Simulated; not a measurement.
# SbY, r2SCANh: a self-consistent calculation at fixed positions

Program: an electronic-structure code (development build), plane waves with its own PAW datasets. The cell is a known structure type with other elements put in, at an estimated volume. It was generated, and needn't be a real material.

## Input

Lengths are in Å, energies in eV and positions fractional. Keys for the starting density, mixing and convergence are left out.

```yaml
crystal:
  lattice:
    - [0.0, 3.162176, 3.162176]
    - [3.162176, 0.0, 3.162176]
    - [3.162176, 3.162176, 0.0]
  atoms:
    - { symbol: Sb, position: [0.5, 0.5, 0.5] }
    - { symbol: "Y", position: [0.0, 0.0, 0.0] }
kpoints:
  mp_grid: { grid: [3, 3, 3], shift: [0, 0, 0] }
magnetization:
  spin_polarized: false
scf:
  occupations: { method: gaussian, width: 0.193 }
hamiltonian:
  pseudopotentials: { kind: paw }
  xc: r2scanh
basis:
  ecutwfc: 500
```

## Result

The hybrid ran on the mesh above. Its free energy and density were then corrected to a 5×5×5 mesh, by adding the change that an r2SCAN run showed between the two meshes.

- Free energy: -10361.4708 eV per cell, -5180.7354 eV per atom (its zero depends on the PAW datasets)
- Valence electrons: 26
- k-points at the start of the run: 4
- Spin: not polarised

Electrons near each atom are the smooth valence density's integral over a sphere (radii in Å: Sb 1.40, Y 1.40). The spheres may overlap, only waves up to 11 Å⁻¹ are summed, and the values aren't ionic charges.

| Atom | Electrons |
|---|---|
| Sb 1 | 13.29 |
| Y 2 | 8.71 |

Long-wave Fourier components of the smooth valence density, as its integral over the cell times exp(-iG·r), in electrons:

| h k l | d, Å | Re | Im |
|---|---|---|---|
| 0 0 1 | 3.651 | -4.10 | 0.00 |
| 0 1 0 | 3.651 | -4.10 | 0.00 |
| 1 0 0 | 3.651 | -4.10 | 0.00 |
| 1 1 1 | 3.651 | -4.10 | 0.00 |
| 0 1 1 | 3.162 | 14.8 | 0.00 |
| 1 0 1 | 3.162 | 14.8 | 0.00 |
| 1 1 0 | 3.162 | 14.8 | 0.00 |
| 0 1 -1 | 2.236 | 10.1 | 0.00 |
| 1 0 -1 | 2.236 | 10.1 | 0.00 |
| 1 1 2 | 2.236 | 10.1 | 0.00 |
| 1 2 1 | 2.236 | 10.1 | 0.00 |
| 1 -1 0 | 2.236 | 10.1 | 0.00 |
| 2 1 1 | 2.236 | 10.1 | 0.00 |
| 0 1 2 | 1.907 | -2.82 | 0.00 |

This state isn't known to be the ground state.
